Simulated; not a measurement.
# PtAg7Si8La4, PBE: a self-consistent calculation at fixed positions

Program: an electronic-structure code (development build), plane waves with its own PAW datasets. The cell is a crystal's, with a point defect. It was generated, and needn't be a real material.

## Input

Lengths are in Å, energies in eV and positions fractional. Keys for the starting density, mixing and convergence are left out.

```yaml
crystal:
  lattice:
    - [2.146146, 6.543693, 5.348451]
    - [8.732844, -0.0282, -0.025697]
    - [2.192076, 2.237994, -5.435731]
  atoms:
    - { symbol: Pt, position: [0.349147, 0.47602, 0.848425] }
    - { symbol: Ag, position: [0.34215, 0.946039, 0.864564] }
    - { symbol: Ag, position: [0.911801, 0.176206, 0.398311] }
    - { symbol: Ag, position: [0.876908, 0.684974, 0.406667] }
    - { symbol: Ag, position: [0.113796, 0.307205, 0.629057] }
    - { symbol: Ag, position: [0.131183, 0.82665, 0.590737] }
    - { symbol: Ag, position: [0.60516, 0.039619, 0.156599] }
    - { symbol: Ag, position: [0.650238, 0.535984, 0.132573] }
    - { symbol: Si, position: [0.177334, 0.128888, 0.403859] }
    - { symbol: Si, position: [0.154744, 0.650843, 0.386382] }
    - { symbol: Si, position: [0.676817, 0.373765, 0.939293] }
    - { symbol: Si, position: [0.719636, 0.812356, 0.948637] }
    - { symbol: Si, position: [0.289045, 0.154123, 0.066819] }
    - { symbol: Si, position: [0.332262, 0.626535, 0.085482] }
    - { symbol: Si, position: [0.82374, 0.386753, 0.589422] }
    - { symbol: Si, position: [0.823747, 0.917907, 0.599737] }
    - { symbol: La, position: [0.985114, 0.008969, 0.00921] }
    - { symbol: La, position: [0.030058, 0.477887, 0.983012] }
    - { symbol: La, position: [0.494139, 0.268919, 0.468063] }
    - { symbol: La, position: [0.474292, 0.753721, 0.500621] }
kpoints:
  mp_grid: { grid: [3, 3, 3], shift: [0.0, 0.5, 0.5] }
magnetization:
  spin_polarized: false
scf:
  occupations: { method: fermi_dirac }
  lower_state_search: "off"
hamiltonian:
  pseudopotentials: { kind: paw }
  xc: pbe
basis:
  ecutwfc: 420
```

## Result

- Free energy: -95750.1945 eV per cell, -4787.5097 eV per atom (its zero depends on the PAW datasets)
- Energy extrapolated to zero smearing: -95750.0753 eV per cell
- Valence electrons: 227
- k-points at the start of the run: 14
- Spin: not polarised

Electrons near each atom are the smooth valence density's integral over a sphere (radii in Å: Pt 1.40, Ag 1.40, Si 1.40, La 1.40). The spheres may overlap, only waves up to 11 Å⁻¹ are summed, and the values aren't ionic charges.

| Atom | Electrons |
|---|---|
| Pt 1 | 17.04 |
| Ag 2 | 18.13 |
| Ag 3 | 18.38 |
| Ag 4 | 18.23 |
| Ag 5 | 18.31 |
| Ag 6 | 18.33 |
| Ag 7 | 18.07 |
| Ag 8 | 18.38 |
| Si 9 | 3.67 |
| Si 10 | 3.46 |
| Si 11 | 3.45 |
| Si 12 | 3.19 |
| Si 13 | 3.41 |
| Si 14 | 3.47 |
| Si 15 | 3.37 |
| Si 16 | 3.29 |
| La 17 | 8.21 |
| La 18 | 8.24 |
| La 19 | 8.14 |
| La 20 | 8.16 |

Long-wave Fourier components of the smooth valence density, as its integral over the cell times exp(-iG·r), in electrons:

| h k l | d, Å | Re | Im |
|---|---|---|---|
| 1 0 0 | 8.100 | 11.2 | -8.47 |
| 0 1 0 | 7.719 | 1.51 | 0.90 |
| 1 1 0 | 6.826 | 2.05 | -10.7 |
| 0 1 1 | 5.833 | -5.26 | -5.03 |
| 0 0 1 | 5.624 | -11.1 | -1.31 |
| 1 0 -1 | 5.410 | -96.6 | -5.88 |
| 1 -1 -1 | 4.850 | 4.16 | 1.28 |
| 1 -1 0 | 4.846 | 1.34 | 0.23 |
| 1 1 1 | 4.624 | 0.03 | 1.31 |
| 2 1 0 | 4.202 | -0.19 | -11.1 |
| 1 1 -1 | 4.104 | -7.18 | -4.70 |
| 1 0 1 | 4.098 | 11.7 | 5.68 |
| 0 2 1 | 4.058 | 27.6 | 0.00 |
| 2 0 0 | 4.050 | 9.59 | -2.24 |

This state isn't known to be the ground state.
